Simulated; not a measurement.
# Cu2N2, PBE +U: a self-consistent calculation at fixed positions

Program: an electronic-structure code (development build), plane waves with its own PAW datasets. The cell is a known structure type with other elements put in, at an estimated volume. It was generated, and needn't be a real material.

## Input

Lengths are in Å, energies in eV and positions fractional. Keys for the starting density, mixing and convergence are left out.

```yaml
crystal:
  lattice:
    - [3.98847183, 1.99423591, 1.99423591]
    - [1.99423591, 3.98847183, 1.99423591]
    - [1.99423591, 1.99423591, 3.98847183]
  atoms:
    - { symbol: Cu, position: [0.0, 0.0, 0.0], spin: 1.0 }
    - { symbol: Cu, position: [0.5, 0.5, 0.5], spin: 1.0 }
    - { symbol: "N", position: [0.25, 0.25, 0.25] }
    - { symbol: "N", position: [0.75, 0.75, 0.75] }
kpoints:
  mp_grid: { grid: [7, 7, 7], shift: [0.0, 0.0, 0.0] }
magnetization:
  spin_polarized: true
scf:
  occupations: { method: fermi_dirac, width: 0.0793 }
hamiltonian:
  pseudopotentials: { kind: paw }
  xc: pbe
  hubbard:
    sites: [{ species: Cu, l: d, u_eff: 2.53 }]
    projectors: all-electron-ortho-atomic
basis:
  ecutwfc: 420
```

## Result

- Free energy: -14012.2689 eV per cell, -3503.0672 eV per atom (its zero depends on the PAW datasets)
- Energy extrapolated to zero smearing: -14012.2492 eV per cell
- Valence electrons: 48
- k-points at the start of the run: 44
- Spin: collinear, with every site's spin moment under 0.01 μB

Electrons near each atom are the smooth valence density's integral over a sphere (radii in Å: Cu 1.40, N 1.02). The spheres may overlap, only waves up to 11 Å⁻¹ are summed, and the values aren't ionic charges.

| Atom | Electrons |
|---|---|
| Cu 1 | 19.61 |
| Cu 2 | 19.61 |
| N 3 | 4.89 |
| N 4 | 4.89 |

Long-wave Fourier components of the smooth valence density, as its integral over the cell times exp(-iG·r), in electrons:

| h k l | d, Å | Re | Im |
|---|---|---|---|
| 1 1 0 | 2.303 | 20.0 | 0.00 |
| 0 1 1 | 2.303 | 20.0 | 0.00 |
| 1 0 1 | 2.303 | 20.0 | 0.00 |
| 2 2 2 | 2.303 | 20.0 | 0.00 |
| 2 1 1 | 1.994 | 26.7 | 0.00 |
| 1 1 2 | 1.994 | 26.7 | 0.00 |
| 1 2 1 | 1.994 | 26.7 | 0.00 |
| 0 1 -1 | 1.410 | 17.6 | 0.00 |
| 1 0 -1 | 1.410 | 17.6 | 0.00 |
| 1 -1 0 | 1.410 | 17.6 | 0.00 |
| 3 2 3 | 1.410 | 17.6 | 0.00 |
| 3 3 2 | 1.410 | 17.6 | 0.00 |
| 2 3 3 | 1.410 | 17.6 | 0.00 |
| 2 0 0 | 1.203 | 11.6 | 0.00 |

This state isn't known to be the ground state.
